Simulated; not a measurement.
# Ca4Cr8, PBE: a self-consistent calculation at fixed positions

Program: an electronic-structure code (development build), plane waves with its own PAW datasets. The cell is a known structure type with other elements put in, at an estimated volume. It was generated, and needn't be a real material.

## Input

Lengths are in Å, energies in eV and positions fractional. Keys for the starting density, mixing and convergence are left out.

```yaml
crystal:
  lattice:
    - [0.0, 3.90390645, 3.90390645]
    - [3.90390645, 0.0, 3.90390645]
    - [7.80781291, 7.80781291, 0.0]
  atoms:
    - { symbol: Ca, position: [0.125, 0.125, 0.0625] }
    - { symbol: Ca, position: [0.125, 0.125, 0.5625] }
    - { symbol: Ca, position: [0.875, 0.875, 0.4375] }
    - { symbol: Ca, position: [0.875, 0.875, 0.9375] }
    - { symbol: Cr, position: [0.5, 0.5, 0.25] }
    - { symbol: Cr, position: [0.5, 0.5, 0.75] }
    - { symbol: Cr, position: [0.0, 0.5, 0.25] }
    - { symbol: Cr, position: [0.0, 0.5, 0.75] }
    - { symbol: Cr, position: [0.5, 0.5, 0.0] }
    - { symbol: Cr, position: [0.5, 0.5, 0.5] }
    - { symbol: Cr, position: [0.5, 0.0, 0.25] }
    - { symbol: Cr, position: [0.5, 0.0, 0.75] }
kpoints:
  mp_grid: { grid: [4, 4, 2], shift: [0.0, 0.0, 0.5] }
magnetization:
  spin_polarized: false
scf:
  occupations: { method: fermi_dirac, width: 0.0203 }
hamiltonian:
  pseudopotentials: { kind: paw }
  xc: pbe
basis:
  ecutwfc: 420
```

## Result

- Free energy: -34278.1244 eV per cell, -2856.5104 eV per atom (its zero depends on the PAW datasets)
- Energy extrapolated to zero smearing: -34278.1045 eV per cell
- Valence electrons: 152
- k-points at the start of the run: 5
- Spin: not polarised

Electrons near each atom are the smooth valence density's integral over a sphere (radii in Å: Ca 1.40, Cr 1.40). The spheres may overlap, only waves up to 11 Å⁻¹ are summed, and the values aren't ionic charges.

| Atom | Electrons |
|---|---|
| Ca 1 | 8.55 |
| Ca 2 | 8.55 |
| Ca 3 | 8.55 |
| Ca 4 | 8.55 |
| Cr 5 | 13.14 |
| Cr 6 | 13.14 |
| Cr 7 | 13.14 |
| Cr 8 | 13.14 |
| Cr 9 | 13.14 |
| Cr 10 | 13.14 |
| Cr 11 | 13.14 |
| Cr 12 | 13.14 |

Long-wave Fourier components of the smooth valence density, as its integral over the cell times exp(-iG·r), in electrons:

| h k l | d, Å | Re | Im |
|---|---|---|---|
| 0 0 2 | 4.508 | -25.2 | 0.00 |
| 1 0 0 | 4.508 | -25.2 | 0.00 |
| 0 1 0 | 4.508 | -25.2 | 0.00 |
| 1 1 2 | 4.508 | 25.2 | 0.00 |
| 1 1 0 | 3.904 | 0.02 | 0.00 |
| 0 1 2 | 3.904 | -0.02 | 0.00 |
| 1 0 2 | 3.904 | -0.02 | 0.00 |
| 1 0 -2 | 2.760 | 21.0 | 0.00 |
| 0 1 -2 | 2.760 | 21.0 | 0.00 |
| 1 1 4 | 2.760 | -21.0 | 0.00 |
| 1 2 2 | 2.760 | -21.0 | 0.00 |
| 1 -1 0 | 2.760 | 21.0 | 0.00 |
| 2 1 2 | 2.760 | -21.0 | 0.00 |
| 1 1 -2 | 2.354 | 43.3 | 0.00 |

This state isn't known to be the ground state.
